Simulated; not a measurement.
# Sb2Fe2F4N4, PBE: a self-consistent calculation at fixed positions

Program: an electronic-structure code (development build), plane waves with its own PAW datasets. The cell is a known structure type with other elements put in, then strained and with its atoms displaced. It was generated, and needn't be a real material.

## Input

Lengths are in Å, energies in eV and positions fractional. Keys for the starting density, mixing and convergence are left out.

```yaml
crystal:
  lattice:
    - [-0.017177, 4.921368, -0.041205]
    - [6.008506, -2.48131, 0.10012]
    - [1.259335, 0.039775, -5.303879]
  atoms:
    - { symbol: Sb, position: [0.190025, 0.018054, 0.738701] }
    - { symbol: Sb, position: [0.827977, 0.996729, 0.25751] }
    - { symbol: Fe, position: [0.51425, 0.504119, 0.997596] }
    - { symbol: Fe, position: [0.983336, 0.484894, 0.503701] }
    - { symbol: F, position: [0.753294, 0.378105, 0.807245] }
    - { symbol: F, position: [0.350024, 0.609898, 0.670834] }
    - { symbol: F, position: [0.244619, 0.589136, 0.190964] }
    - { symbol: F, position: [0.650394, 0.403216, 0.312838] }
    - { symbol: "N", position: [0.176123, 0.201848, 0.031009] }
    - { symbol: "N", position: [0.003575, 0.802448, 0.476436] }
    - { symbol: "N", position: [0.828535, 0.805173, 0.965778] }
    - { symbol: "N", position: [0.033405, 0.198946, 0.539327] }
kpoints:
  mp_grid: { grid: [4, 3, 4], shift: [0.5, 0.5, 0.0] }
magnetization:
  spin_polarized: false
scf:
  occupations: { method: fermi_dirac }
  lower_state_search: "off"
hamiltonian:
  pseudopotentials: { kind: paw }
  xc: pbe
basis:
  ecutwfc: 420
```

## Result

- Free energy: -26690.7633 eV per cell, -2224.2303 eV per atom (its zero depends on the PAW datasets)
- Energy extrapolated to zero smearing: -26690.6119 eV per cell
- Valence electrons: 110
- k-points at the start of the run: 24
- Spin: not polarised

Electrons near each atom are the smooth valence density's integral over a sphere (radii in Å: Sb 1.40, Fe 1.40, F 0.96, N 1.02). The spheres may overlap, only waves up to 11 Å⁻¹ are summed, and the values aren't ionic charges.

| Atom | Electrons |
|---|---|
| Sb 1 | 13.68 |
| Sb 2 | 13.46 |
| Fe 3 | 16.02 |
| Fe 4 | 16.47 |
| F 5 | 6.70 |
| F 6 | 6.65 |
| F 7 | 6.68 |
| F 8 | 6.70 |
| N 9 | 4.84 |
| N 10 | 4.79 |
| N 11 | 4.80 |
| N 12 | 4.95 |

Long-wave Fourier components of the smooth valence density, as its integral over the cell times exp(-iG·r), in electrons:

| h k l | d, Å | Re | Im |
|---|---|---|---|
| 0 1 0 | 5.856 | -18.5 | -2.82 |
| 0 0 1 | 5.320 | -2.39 | 0.77 |
| 1 -1 0 | 4.554 | 14.5 | -0.58 |
| 1 0 0 | 4.520 | 14.8 | 0.96 |
| 0 1 1 | 4.450 | 1.19 | 1.50 |
| 1 0 1 | 3.627 | -11.5 | 0.78 |
| 1 -1 -1 | 3.585 | 11.6 | 0.89 |
| 0 1 -1 | 3.569 | -2.15 | -0.14 |
| 1 -1 1 | 3.346 | 38.4 | -1.37 |
| 1 0 -1 | 3.287 | -38.1 | 1.54 |
| 1 -2 0 | 3.074 | 22.9 | -1.15 |
| 1 1 0 | 3.043 | 20.1 | -3.99 |
| 0 2 0 | 2.928 | 33.8 | 0.45 |
| 1 1 1 | 2.874 | 34.5 | 0.75 |

This state isn't known to be the ground state.
